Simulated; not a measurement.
# ErSnPd2, PBE +U: a self-consistent calculation at fixed positions

Program: an electronic-structure code (development build), plane waves with its own PAW datasets. The cell matches entry 1524550 of the Crystallography Open Database, at 1.023 times its volume per atom.

## Input

Lengths are in Å, energies in eV and positions fractional. Keys for the starting density, mixing and convergence are left out.

```yaml
crystal:
  lattice:
    - [0.0, 3.36797483, 3.36797483]
    - [3.36797483, 0.0, 3.36797483]
    - [3.36797483, 3.36797483, 0.0]
  atoms:
    - { symbol: Er, position: [0.0, 0.0, 0.0] }
    - { symbol: Sn, position: [0.5, 0.5, 0.5] }
    - { symbol: Pd, position: [0.25, 0.25, 0.25] }
    - { symbol: Pd, position: [0.75, 0.75, 0.75] }
kpoints:
  mp_grid: { grid: [5, 5, 5], shift: [0.0, 0.0, 0.0] }
magnetization:
  spin_polarized: true
scf:
  occupations: { method: fermi_dirac }
hamiltonian:
  pseudopotentials: { kind: paw }
  xc: pbe
  hubbard:
    projectors: all-electron-ortho-atomic
    sites: [{ species: Er, l: f, u_eff: 5.17 }]
basis:
  ecutwfc: 420
```

## Result

- Free energy: -32059.8216 eV per cell, -8014.9554 eV per atom (its zero depends on the PAW datasets)
- Energy extrapolated to zero smearing: -32059.7836 eV per cell
- Valence electrons: 72
- k-points at the start of the run: 63 (the crystal's symmetry wasn't imposed)
- Spin: collinear
- Total spin moment of the cell: about 3.1 μB

Electrons near each atom are the smooth valence density's integral over a sphere (radii in Å: Er 1.40, Sn 1.40, Pd 1.40). The spheres may overlap, only waves up to 11 Å⁻¹ are summed, and the values aren't ionic charges. The spin moments are the program's own, from other spheres that don't overlap.

| Atom | Electrons | Spin moment, μB |
|---|---|---|
| Er 1 | 19.91 | 3.00 |
| Sn 2 | 12.30 | 0.00 |
| Pd 3 | 17.34 | 0.01 |
| Pd 4 | 17.34 | 0.01 |

Eigenvalues of the Hubbard occupation matrices (spin up; spin down):

- Er 1 4f: 1.00 1.00 1.00 1.00 1.00 1.00 1.00; 0.01 0.01 0.01 1.00 1.00 1.00 1.00

Long-wave Fourier components of the smooth valence density, as its integral over the cell times exp(-iG·r), in electrons:

| h k l | d, Å | Re | Im |
|---|---|---|---|
| 0 0 1 | 3.889 | 6.74 | 0.00 |
| 0 1 0 | 3.889 | 6.74 | 0.00 |
| 1 0 0 | 3.889 | 6.74 | 0.00 |
| 1 1 1 | 3.889 | 6.74 | 0.00 |
| 0 1 1 | 3.368 | -1.05 | 0.00 |
| 1 0 1 | 3.368 | -1.05 | 0.00 |
| 1 1 0 | 3.368 | -1.05 | 0.00 |
| 0 1 -1 | 2.381 | 37.1 | 0.00 |
| 1 0 -1 | 2.381 | 37.1 | 0.00 |
| 1 1 2 | 2.381 | 37.1 | 0.00 |
| 1 2 1 | 2.381 | 37.1 | 0.00 |
| 1 -1 0 | 2.381 | 37.1 | 0.00 |
| 2 1 1 | 2.381 | 37.1 | 0.00 |
| 1 2 2 | 2.031 | 4.94 | 0.00 |

This state isn't known to be the ground state. An open f shell has many self-consistent states, and a run often ends in a higher one.
